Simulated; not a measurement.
# CI2H2, BLYP: a self-consistent calculation at fixed positions

Program: an electronic-structure code (development build), plane waves with its own PAW datasets. The system is an isolated atom, molecule or cluster in a periodic box.

## Input

Lengths are in Å, energies in eV and positions fractional. Keys for the starting density, mixing and convergence are left out.

```yaml
crystal:
  lattice:
    - [11.44782, 0.0, 0.0]
    - [0.0, 10.766665, 0.0]
    - [0.0, 0.0, 9.984778]
  atoms:
    - { symbol: C, position: [0.477510203, 0.542179961, 0.504962987] }
    - { symbol: I, position: [0.365913939, 0.389063555, 0.572148854] }
    - { symbol: H, position: [0.431180982, 0.586663854, 0.419530315] }
    - { symbol: I, position: [0.634086061, 0.479612453, 0.441540879] }
    - { symbol: H, position: [0.476619804, 0.610936445, 0.580469685] }
kpoints:
  mp_grid: { grid: [1, 1, 1], shift: [0.0, 0.0, 0.0] }
magnetization:
  spin_polarized: false
scf:
  occupations: { method: fixed }
  lower_state_search: "off"
hamiltonian:
  pseudopotentials: { kind: paw }
  xc: blyp
basis:
  ecutwfc: 420
```

## Result

- Free energy: -15344.4231 eV per cell, -3068.8846 eV per atom (its zero depends on the PAW datasets)
- Valence electrons: 40
- k-points at the start of the run: 1
- Spin: not polarised

Electrons near each atom are the smooth valence density's integral over a sphere (radii in Å: C 1.06, I 1.40, H 0.66). The spheres may overlap, only waves up to 11 Å⁻¹ are summed, and the values aren't ionic charges.

| Atom | Electrons |
|---|---|
| C 1 | 4.24 |
| I 2 | 15.09 |
| H 3 | 0.85 |
| I 4 | 15.20 |
| H 5 | 0.92 |

Long-wave Fourier components of the smooth valence density, as its integral over the cell times exp(-iG·r), in electrons:

| h k l | d, Å | Re | Im |
|---|---|---|---|
| 1 0 0 | 11.448 | -27.3 | -1.06 |
| 0 1 0 | 10.767 | -33.7 | -10.5 |
| 0 0 1 | 9.985 | -34.9 | 1.40 |
| 1 1 0 | 7.843 | 17.5 | 4.49 |
| 1 -1 0 | 7.843 | 28.7 | -7.78 |
| 1 0 1 | 7.525 | 32.9 | -0.38 |
| 1 0 -1 | 7.525 | 14.8 | 1.49 |
| 0 1 1 | 7.321 | 33.1 | 9.04 |
| 0 1 -1 | 7.321 | 26.0 | 8.67 |
| 1 1 1 | 6.168 | -25.4 | -7.10 |
| 1 1 -1 | 6.168 | -5.83 | 0.27 |
| 1 -1 1 | 6.168 | -30.3 | 10.3 |
| 1 -1 -1 | 6.168 | -19.7 | 3.44 |
| 2 0 0 | 5.724 | 1.31 | 1.75 |

This state isn't known to be the ground state.
